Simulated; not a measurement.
# SeFBi2O6Br2Sc2, r2SCAN: a self-consistent calculation at fixed positions

Program: an electronic-structure code (development build), plane waves with its own PAW datasets. The cell is a stack of two films. It was generated, and needn't be a real material.

## Input

Lengths are in Å, energies in eV and positions fractional. Keys for the starting density, mixing and convergence are left out.

```yaml
crystal:
  lattice:
    - [3.882392, 0.001943, -0.000643]
    - [0.004425, 8.844926, 0.004652]
    - [-0.001224, 0.003887, 7.388763]
  atoms:
    - { symbol: Se, position: [0.615086, 0.166627, 0.371015] }
    - { symbol: F, position: [0.563585, 0.704618, 0.35926] }
    - { symbol: Bi, position: [0.054397, 0.894286, 0.108957] }
    - { symbol: Bi, position: [0.96999, 0.454074, 0.123383] }
    - { symbol: O, position: [0.535473, 0.035855, 0.135406] }
    - { symbol: O, position: [0.106217, 0.00889, 0.373393] }
    - { symbol: O, position: [0.576431, 0.348474, 0.113949] }
    - { symbol: O, position: [0.024937, 0.34952, 0.359235] }
    - { symbol: Br, position: [0.3821, 0.741151, 0.883975] }
    - { symbol: Br, position: [0.891505, 0.38173, 0.669279] }
    - { symbol: O, position: [0.981659, 0.056719, 0.62137] }
    - { symbol: O, position: [0.38588, 0.090663, 0.879032] }
    - { symbol: Sc, position: [0.38408, 0.961158, 0.628364] }
    - { symbol: Sc, position: [0.862361, 0.17731, 0.912568] }
kpoints:
  mp_grid: { grid: [5, 2, 3], shift: [0.0, 0.0, 0.5] }
magnetization:
  spin_polarized: false
scf:
  occupations: { method: fermi_dirac }
  lower_state_search: "off"
hamiltonian:
  pseudopotentials: { kind: paw }
  xc: r2scan
basis:
  ecutwfc: 500
```

## Result

- Free energy: -44382.8138 eV per cell, -3170.2010 eV per atom (its zero depends on the PAW datasets)
- Energy extrapolated to zero smearing: -44382.7394 eV per cell
- Valence electrons: 125
- k-points at the start of the run: 16
- Spin: not polarised

Electrons near each atom are the smooth valence density's integral over a sphere (radii in Å: Se 1.40, F 0.96, Bi 1.40, O 0.95, Br 1.40, Sc 1.40). The spheres may overlap, only waves up to 11 Å⁻¹ are summed, and the values aren't ionic charges.

| Atom | Electrons |
|---|---|
| Se 1 | 14.61 |
| F 2 | 6.61 |
| Bi 3 | 12.76 |
| Bi 4 | 13.40 |
| O 5 | 5.62 |
| O 6 | 5.58 |
| O 7 | 5.85 |
| O 8 | 5.61 |
| Br 9 | 6.27 |
| Br 10 | 6.10 |
| O 11 | 5.73 |
| O 12 | 5.71 |
| Sc 13 | 10.11 |
| Sc 14 | 9.72 |

Long-wave Fourier components of the smooth valence density, as its integral over the cell times exp(-iG·r), in electrons:

| h k l | d, Å | Re | Im |
|---|---|---|---|
| 0 1 0 | 8.845 | 27.4 | -22.8 |
| 0 0 1 | 7.389 | 8.46 | -20.6 |
| 0 1 1 | 5.673 | -9.74 | 9.65 |
| 0 1 -1 | 5.668 | -3.14 | -3.43 |
| 0 2 0 | 4.423 | 10.6 | 1.74 |
| 1 0 0 | 3.882 | 3.96 | 6.28 |
| 0 2 1 | 3.796 | 8.49 | 10.2 |
| 0 2 -1 | 3.793 | -5.57 | 8.56 |
| 0 0 2 | 3.694 | 1.00 | -0.80 |
| 1 1 0 | 3.556 | 7.21 | -13.7 |
| 1 -1 0 | 3.554 | -26.0 | -5.54 |
| 1 0 -1 | 3.437 | -0.06 | 0.01 |
| 1 0 1 | 3.436 | 16.3 | -1.51 |
| 0 1 2 | 3.410 | 12.3 | 3.13 |

This state isn't known to be the ground state.
